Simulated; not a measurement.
# Au2B2Nd, PBE: a self-consistent calculation at fixed positions

Program: an electronic-structure code (development build), plane waves with its own PAW datasets. The cell is a known structure type with other elements put in, then strained and with its atoms displaced. It was generated, and needn't be a real material.

## Input

Lengths are in Å, energies in eV and positions fractional. Keys for the starting density, mixing and convergence are left out.

```yaml
crystal:
  lattice:
    - [0.027827, 4.115134, 0.02931]
    - [3.981724, 0.027827, 0.035152]
    - [1.963012, 2.036658, -4.693443]
  atoms:
    - { symbol: Au, position: [0.727012, 0.304557, 0.53559] }
    - { symbol: Au, position: [0.270925, 0.705746, 0.508814] }
    - { symbol: B, position: [0.368583, 0.38658, 0.24813] }
    - { symbol: B, position: [0.609174, 0.604049, 0.819915] }
    - { symbol: Nd, position: [0.064325, 0.969338, 0.98026] }
kpoints:
  mp_grid: { grid: [5, 5, 4], shift: [0.5, 0.0, 0.5] }
magnetization:
  spin_polarized: false
scf:
  occupations: { method: fermi_dirac }
  lower_state_search: "off"
hamiltonian:
  pseudopotentials: { kind: paw }
  xc: pbe
basis:
  ecutwfc: 420
```

## Result

- Free energy: -33938.8904 eV per cell, -6787.7781 eV per atom (its zero depends on the PAW datasets)
- Energy extrapolated to zero smearing: -33938.6151 eV per cell
- Valence electrons: 58
- k-points at the start of the run: 50
- Spin: not polarised

Electrons near each atom are the smooth valence density's integral over a sphere (radii in Å: Au 1.40, B 1.15, Nd 1.40). The spheres may overlap, only waves up to 11 Å⁻¹ are summed, and the values aren't ionic charges.

| Atom | Electrons |
|---|---|
| Au 1 | 18.20 |
| Au 2 | 18.20 |
| B 3 | 2.62 |
| B 4 | 2.62 |
| Nd 5 | 11.61 |

Long-wave Fourier components of the smooth valence density, as its integral over the cell times exp(-iG·r), in electrons:

| h k l | d, Å | Re | Im |
|---|---|---|---|
| 0 0 1 | 4.725 | -19.5 | 5.32 |
| 1 0 0 | 3.792 | 1.22 | -3.56 |
| 1 0 1 | 3.753 | 6.45 | -2.10 |
| 0 1 0 | 3.692 | -3.03 | 1.80 |
| 0 1 1 | 3.646 | 15.2 | 1.29 |
| 1 1 1 | 2.881 | -12.9 | 2.76 |
| 1 -1 0 | 2.842 | -12.6 | -4.06 |
| 1 0 -1 | 2.518 | 9.46 | -1.67 |
| 0 1 -1 | 2.491 | 9.93 | 0.98 |
| 1 1 0 | 2.485 | 23.9 | -1.49 |
| 1 0 2 | 2.484 | 5.96 | -1.11 |
| 0 1 2 | 2.449 | -3.37 | 4.48 |
| 1 -1 1 | 2.438 | 22.1 | -3.99 |
| 1 1 2 | 2.435 | 22.1 | -5.31 |

This state isn't known to be the ground state.
